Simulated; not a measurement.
# Pb2CoTeO6, a composed functional: a self-consistent calculation at fixed positions

Program: an electronic-structure code (development build), plane waves with its own PAW datasets. The cell is strained, with displaced atoms. It was generated, and needn't be a real material.

## Input

Lengths are in Å, energies in eV and positions fractional. Keys for the starting density, mixing and convergence are left out.

```yaml
crystal:
  lattice:
    - [-2.991799, 2.872351, 4.09318]
    - [2.952592, -2.826125, 4.032752]
    - [2.907634, 2.741959, -4.060484]
  atoms:
    - { symbol: Pb, position: [0.241305, 0.746258, 0.494378] }
    - { symbol: Pb, position: [0.765033, 0.285941, 0.517685] }
    - { symbol: Co, position: [0.008828, 0.99929, 0.990479] }
    - { symbol: Te, position: [0.523227, 0.510697, 0.995913] }
    - { symbol: O, position: [0.240669, 0.266215, 0.535723] }
    - { symbol: O, position: [0.283729, 0.750869, 0.01394] }
    - { symbol: O, position: [0.735623, 0.752501, 0.4568] }
    - { symbol: O, position: [0.744682, 0.24057, 0.977322] }
    - { symbol: O, position: [0.264997, 0.24374, 0.01856] }
    - { symbol: O, position: [0.729571, 0.738973, 0.981522] }
kpoints:
  mp_grid: { grid: [4, 4, 5], shift: [0.5, 0.5, 0.0] }
magnetization:
  spin_polarized: false
scf:
  occupations: { method: fermi_dirac }
  lower_state_search: "off"
hamiltonian:
  pseudopotentials: { kind: paw }
  xc: { exchange: { pbe: 0.25, rpbe: 0.75 }, correlation: pbe }
basis:
  ecutwfc: 420
```

## Result

- Free energy: -39357.3868 eV per cell, -3935.7387 eV per atom (its zero depends on the PAW datasets)
- Energy extrapolated to zero smearing: -39357.3101 eV per cell
- Valence electrons: 97
- k-points at the start of the run: 40
- Spin: not polarised

Electrons near each atom are the smooth valence density's integral over a sphere (radii in Å: Pb 1.40, Co 1.39, Te 1.40, O 0.95). The spheres may overlap, only waves up to 11 Å⁻¹ are summed, and the values aren't ionic charges.

| Atom | Electrons |
|---|---|
| Pb 1 | 11.72 |
| Pb 2 | 11.74 |
| Co 3 | 16.52 |
| Te 4 | 15.35 |
| O 5 | 5.73 |
| O 6 | 5.67 |
| O 7 | 5.74 |
| O 8 | 5.64 |
| O 9 | 5.60 |
| O 10 | 5.78 |

Long-wave Fourier components of the smooth valence density, as its integral over the cell times exp(-iG·r), in electrons:

| h k l | d, Å | Re | Im |
|---|---|---|---|
| 1 0 -1 | 4.773 | 0.02 | 0.20 |
| 0 1 0 | 4.731 | -0.32 | 1.13 |
| 1 0 0 | 4.642 | 1.49 | 0.94 |
| 0 1 -1 | 4.594 | 1.65 | 0.46 |
| 1 -1 0 | 4.113 | 16.7 | -1.09 |
| 1 1 -1 | 4.063 | 16.3 | -4.42 |
| 0 0 1 | 3.995 | 16.9 | 1.87 |
| 1 -1 -1 | 2.929 | 27.0 | -0.70 |
| 2 0 -1 | 2.912 | 26.1 | -2.36 |
| 0 2 -1 | 2.869 | 25.8 | -6.71 |
| 1 1 0 | 2.851 | 25.6 | -5.44 |
| 1 1 -2 | 2.846 | 26.5 | -6.39 |
| 1 -1 1 | 2.806 | 26.2 | -0.74 |
| 2 -1 -1 | 2.511 | 1.05 | -0.59 |

This state isn't known to be the ground state.
